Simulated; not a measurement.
# Ni2O4, PBE: a self-consistent calculation at fixed positions

Program: an electronic-structure code (development build), plane waves with its own PAW datasets. The cell matches entry 1522025 of the Crystallography Open Database, at 1.026 times its volume per atom.

## Input

Lengths are in Å, energies in eV and positions fractional. Keys for the starting density, mixing and convergence are left out.

```yaml
crystal:
  lattice:
    - [0.0, 5.676322, 0.0]
    - [2.458543, -1.419081, 0.0]
    - [-1.621063, 0.0, -4.564002]
  atoms:
    - { symbol: Ni, position: [0.0, 0.0, 0.0], spin: 2.0 }
    - { symbol: Ni, position: [0.5, 0.0, 0.0], spin: 2.0 }
    - { symbol: O, position: [0.131, 0.524, 0.769] }
    - { symbol: O, position: [0.631, 0.524, 0.769] }
    - { symbol: O, position: [0.369, 0.476, 0.231] }
    - { symbol: O, position: [0.869, 0.476, 0.231] }
kpoints:
  mp_grid: { grid: [4, 8, 4], shift: [0.5, 0.0, 0.5] }
magnetization:
  spin_polarized: true
scf:
  occupations: { method: gaussian, width: 0.0123 }
hamiltonian:
  pseudopotentials: { kind: paw }
  xc: pbe
basis:
  ecutwfc: 420
```

## Result

- Free energy: -13942.9700 eV per cell, -2323.8283 eV per atom (its zero depends on the PAW datasets)
- Energy extrapolated to zero smearing: -13942.9700 eV per cell
- Valence electrons: 60
- k-points at the start of the run: 64
- Spin: collinear, with every site's spin moment under 0.01 μB

Electrons near each atom are the smooth valence density's integral over a sphere (radii in Å: Ni 1.38, O 0.95). The spheres may overlap, only waves up to 11 Å⁻¹ are summed, and the values aren't ionic charges.

| Atom | Electrons |
|---|---|
| Ni 1 | 18.42 |
| Ni 2 | 18.42 |
| O 3 | 5.51 |
| O 4 | 5.51 |
| O 5 | 5.51 |
| O 6 | 5.51 |

Long-wave Fourier components of the smooth valence density, as its integral over the cell times exp(-iG·r), in electrons:

| h k l | d, Å | Re | Im |
|---|---|---|---|
| 0 0 1 | 4.564 | 33.4 | 0.00 |
| 2 -1 0 | 2.420 | 22.8 | 0.00 |
| 2 0 0 | 2.420 | 22.8 | 0.00 |
| 0 1 -1 | 2.418 | 24.3 | 0.00 |
| 0 1 0 | 2.317 | 9.28 | 0.00 |
| 2 -1 1 | 2.312 | 9.13 | 0.00 |
| 2 0 -1 | 2.312 | 9.13 | 0.00 |
| 0 0 2 | 2.282 | 9.66 | 0.00 |
| 2 -1 -1 | 1.998 | 32.3 | 0.00 |
| 2 0 1 | 1.998 | 32.3 | 0.00 |
| 0 1 -2 | 1.993 | 32.4 | 0.00 |
| 0 1 1 | 1.833 | 16.5 | 0.00 |
| 2 -1 2 | 1.827 | 17.6 | 0.00 |
| 2 0 -2 | 1.827 | 17.6 | 0.00 |

This state isn't known to be the ground state.
